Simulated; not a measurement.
# Mg3Tl3Dy3, r2SCAN: a self-consistent calculation at fixed positions

Program: an electronic-structure code (development build), plane waves with its own PAW datasets. The cell is disordered. It was generated, and needn't be a real material.

## Input

Lengths are in Å, energies in eV and positions fractional. Keys for the starting density, mixing and convergence are left out.

```yaml
crystal:
  lattice:
    - [7.082716, -0.777552, -1.059878]
    - [0.987835, 5.587467, -0.463643]
    - [-1.218193, 0.379853, 6.107758]
  atoms:
    - { symbol: Mg, position: [0.077307, 0.342093, 0.600385] }
    - { symbol: Mg, position: [0.830031, 0.626057, 0.265554] }
    - { symbol: Mg, position: [0.404011, 0.539806, 0.260706] }
    - { symbol: Tl, position: [0.342539, 0.979331, 0.815863] }
    - { symbol: Tl, position: [0.780681, 0.079696, 0.091126] }
    - { symbol: Tl, position: [0.009089, 0.66198, 0.936568] }
    - { symbol: Dy, position: [0.557795, 0.498545, 0.784259] }
    - { symbol: Dy, position: [0.74574, 0.017368, 0.579128] }
    - { symbol: Dy, position: [0.241894, 0.055614, 0.262412] }
kpoints:
  mp_grid: { grid: [3, 3, 3], shift: [0.5, 0.0, 0.5] }
magnetization:
  spin_polarized: false
scf:
  occupations: { method: fermi_dirac, width: 0.0205 }
  lower_state_search: standard
hamiltonian:
  pseudopotentials: { kind: paw }
  xc: r2scan
basis:
  ecutwfc: 500
```

## Result

- Free energy: -71994.2388 eV per cell, -7999.3599 eV per atom (its zero depends on the PAW datasets)
- Energy extrapolated to zero smearing: -71994.1888 eV per cell
- Valence electrons: 129
- k-points at the start of the run: 14
- Spin: not polarised

Electrons near each atom are the smooth valence density's integral over a sphere (radii in Å: Mg 1.40, Tl 1.40, Dy 1.40). The spheres may overlap, only waves up to 11 Å⁻¹ are summed, and the values aren't ionic charges.

| Atom | Electrons |
|---|---|
| Mg 1 | 8.99 |
| Mg 2 | 8.99 |
| Mg 3 | 8.92 |
| Tl 4 | 11.42 |
| Tl 5 | 11.49 |
| Tl 6 | 11.47 |
| Dy 7 | 17.86 |
| Dy 8 | 17.86 |
| Dy 9 | 17.85 |

Long-wave Fourier components of the smooth valence density, as its integral over the cell times exp(-iG·r), in electrons:

| h k l | d, Å | Re | Im |
|---|---|---|---|
| 1 0 0 | 6.755 | -4.09 | 5.90 |
| 0 0 1 | 5.860 | 1.96 | 3.67 |
| 0 1 0 | 5.674 | 10.8 | -1.42 |
| 1 0 -1 | 5.434 | 11.6 | 6.51 |
| 1 1 0 | 4.484 | 1.39 | -1.03 |
| 1 -1 0 | 4.218 | 10.8 | -3.91 |
| 0 1 -1 | 4.137 | -7.89 | 19.4 |
| 1 1 -1 | 4.085 | 12.9 | -6.56 |
| 0 1 1 | 4.017 | -5.89 | 1.61 |
| 1 0 1 | 3.829 | -11.2 | -13.6 |
| 1 -1 -1 | 3.781 | 3.10 | -14.1 |
| 2 0 -1 | 3.483 | -8.24 | -18.0 |
| 2 0 0 | 3.377 | -16.7 | 5.18 |
| 1 1 1 | 3.197 | 1.78 | 5.26 |

This state isn't known to be the ground state.
